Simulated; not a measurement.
# YSbPdLi4Ga4, RPBE: a self-consistent calculation at fixed positions

Program: an electronic-structure code (development build), plane waves with its own PAW datasets. The cell is a stack of two films. It was generated, and needn't be a real material.

## Input

Lengths are in Å, energies in eV and positions fractional. Keys for the starting density, mixing and convergence are left out.

```yaml
crystal:
  lattice:
    - [4.423666, 0.005006, -0.006344]
    - [-2.207498, 3.833761, 0.006652]
    - [-0.015998, 0.010134, 11.177481]
  atoms:
    - { symbol: "Y", position: [0.018834, 0.726315, 0.267172] }
    - { symbol: Sb, position: [0.690265, 0.075838, 0.083966] }
    - { symbol: Pd, position: [0.361806, 0.40538, 0.174315] }
    - { symbol: Li, position: [0.138031, 0.360439, 0.497544] }
    - { symbol: Li, position: [0.812193, 0.700403, 0.798673] }
    - { symbol: Li, position: [0.812008, 0.704631, 0.571298] }
    - { symbol: Li, position: [0.475148, 0.031268, 0.871668] }
    - { symbol: Ga, position: [0.47342, 0.028742, 0.645635] }
    - { symbol: Ga, position: [0.150404, 0.364431, 0.95137] }
    - { symbol: Ga, position: [0.469235, 0.030991, 0.424037] }
    - { symbol: Ga, position: [0.144756, 0.370532, 0.724344] }
kpoints:
  mp_grid: { grid: [5, 5, 2], shift: [0.0, 0.0, 0.0] }
magnetization:
  spin_polarized: false
scf:
  occupations: { method: fermi_dirac, width: 0.1361 }
  lower_state_search: "off"
hamiltonian:
  pseudopotentials: { kind: paw }
  xc: rpbe
basis:
  ecutwfc: 420
```

## Result

- Free energy: -33307.0015 eV per cell, -3027.9092 eV per atom (its zero depends on the PAW datasets)
- Energy extrapolated to zero smearing: -33306.8897 eV per cell
- Valence electrons: 108
- k-points at the start of the run: 26
- Spin: not polarised

Electrons near each atom are the smooth valence density's integral over a sphere (radii in Å: Y 1.40, Sb 1.40, Pd 1.40, Li 1.40, Ga 1.40). The spheres may overlap, only waves up to 11 Å⁻¹ are summed, and the values aren't ionic charges.

| Atom | Electrons |
|---|---|
| Y 1 | 9.06 |
| Sb 2 | 13.38 |
| Pd 3 | 17.52 |
| Li 4 | 2.85 |
| Li 5 | 2.79 |
| Li 6 | 2.82 |
| Li 7 | 3.02 |
| Ga 8 | 12.13 |
| Ga 9 | 12.24 |
| Ga 10 | 12.14 |
| Ga 11 | 12.11 |

Long-wave Fourier components of the smooth valence density, as its integral over the cell times exp(-iG·r), in electrons:

| h k l | d, Å | Re | Im |
|---|---|---|---|
| 0 0 1 | 11.177 | 7.74 | -6.59 |
| 0 0 2 | 5.589 | -7.14 | -18.6 |
| 0 1 0 | 3.836 | 2.97 | -22.9 |
| 1 0 0 | 3.836 | -13.1 | -19.5 |
| 1 -1 0 | 3.829 | -10.2 | 15.6 |
| 0 0 3 | 3.726 | 1.60 | -7.27 |
| 0 1 1 | 3.631 | -9.09 | -9.90 |
| 1 0 -1 | 3.630 | 4.98 | -7.13 |
| 1 0 1 | 3.627 | 11.5 | 7.57 |
| 0 1 -1 | 3.627 | -18.7 | -12.5 |
| 1 -1 -1 | 3.626 | 21.4 | 25.6 |
| 1 -1 1 | 3.618 | 3.69 | 13.4 |
| 0 1 2 | 3.166 | 5.69 | -5.28 |
| 1 0 -2 | 3.165 | -8.09 | -2.53 |

This state isn't known to be the ground state.
